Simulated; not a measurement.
# O8Cr4K4, PBE +U: a self-consistent calculation at fixed positions

Program: an electronic-structure code (development build), plane waves with its own PAW datasets. The cell is a known structure type with other elements put in, at an estimated volume. It was generated, and needn't be a real material.

## Input

Lengths are in Å, energies in eV and positions fractional. Keys for the starting density, mixing and convergence are left out.

```yaml
crystal:
  lattice:
    - [3.79135854, 7.58271708, 3.79135854]
    - [3.79135854, 0.0, 3.79135854]
    - [-3.79135854, 0.0, 3.79135854]
  atoms:
    - { symbol: O, position: [0.125, 0.125, 0.0] }
    - { symbol: O, position: [0.625, 0.125, 0.5] }
    - { symbol: O, position: [0.375, 0.125, 0.25] }
    - { symbol: O, position: [0.875, 0.125, 0.75] }
    - { symbol: O, position: [0.375, 0.125, 0.75] }
    - { symbol: O, position: [0.875, 0.125, 0.25] }
    - { symbol: O, position: [0.125, 0.625, 0.0] }
    - { symbol: O, position: [0.625, 0.625, 0.5] }
    - { symbol: Cr, position: [0.0, 0.0, 0.0], spin: 3.0 }
    - { symbol: Cr, position: [0.5, 0.0, 0.5], spin: -3.0 }
    - { symbol: Cr, position: [0.25, 0.25, 0.0], spin: 3.0 }
    - { symbol: Cr, position: [0.75, 0.25, 0.5], spin: -3.0 }
    - { symbol: K, position: [0.0, 0.5, 0.5] }
    - { symbol: K, position: [0.5, 0.5, 0.0] }
    - { symbol: K, position: [0.25, 0.75, 0.5] }
    - { symbol: K, position: [0.75, 0.75, 0.0] }
kpoints:
  mp_grid: { grid: [3, 4, 4], shift: [0.5, 0.0, 0.5] }
magnetization:
  spin_polarized: true
scf:
  occupations: { method: fermi_dirac, width: 0.0282 }
hamiltonian:
  pseudopotentials: { kind: paw }
  xc: pbe
  hubbard:
    projectors: all-electron-ortho-atomic
    sites: [{ species: Cr, l: d, u: 5.04, j: 0.41 }]
basis:
  ecutwfc: 420
```

## Result

- Free energy: -24179.9984 eV per cell, -1511.2499 eV per atom (its zero depends on the PAW datasets)
- Energy extrapolated to zero smearing: -24179.9977 eV per cell
- Valence electrons: 140
- k-points at the start of the run: 24 (the crystal's symmetry wasn't imposed)
- Spin: collinear
- Total spin moment of the cell: about 0.0 μB

Electrons near each atom are the smooth valence density's integral over a sphere (radii in Å: O 0.95, Cr 1.40, K 1.40). The spheres may overlap, only waves up to 11 Å⁻¹ are summed, and the values aren't ionic charges. The spin moments are the program's own, from other spheres that don't overlap.

| Atom | Electrons | Spin moment, μB |
|---|---|---|
| O 1 | 6.03 | -0.04 |
| O 2 | 6.03 | 0.04 |
| O 3 | 6.03 | 0.00 |
| O 4 | 6.03 | 0.00 |
| O 5 | 6.03 | 0.00 |
| O 6 | 6.03 | 0.00 |
| O 7 | 6.03 | -0.04 |
| O 8 | 6.03 | 0.04 |
| Cr 9 | 17.24 | 1.76 |
| Cr 10 | 17.24 | -1.76 |
| Cr 11 | 17.24 | 1.78 |
| Cr 12 | 17.24 | -1.78 |
| K 13 | 7.86 | -0.01 |
| K 14 | 7.86 | 0.01 |
| K 15 | 7.86 | 0.00 |
| K 16 | 7.86 | 0.00 |

Long-wave Fourier components of the smooth valence density, as its integral over the cell times exp(-iG·r), in electrons:

| h k l | d, Å | Re | Im |
|---|---|---|---|
| 0 1 0 | 4.378 | 24.7 | -24.7 |
| 1 0 1 | 4.378 | 24.7 | -24.7 |
| 1 0 -1 | 4.378 | 24.7 | -24.7 |
| 2 1 0 | 4.378 | 24.7 | 24.7 |
| 1 1 -1 | 3.791 | -0.02 | 0.00 |
| 1 1 1 | 3.791 | -0.02 | 0.00 |
| 2 0 0 | 3.791 | 0.03 | 0.20 |
| 0 0 2 | 2.681 | 52.6 | 0.00 |
| 1 -1 1 | 2.681 | 52.5 | -0.01 |
| 1 -1 -1 | 2.681 | 52.5 | -0.01 |
| 2 2 0 | 2.681 | 52.4 | 0.00 |
| 3 1 1 | 2.681 | 52.5 | -0.01 |
| 3 1 -1 | 2.681 | 52.5 | -0.01 |
| 0 1 -2 | 2.286 | -2.45 | 2.40 |

This state isn't known to be the ground state.
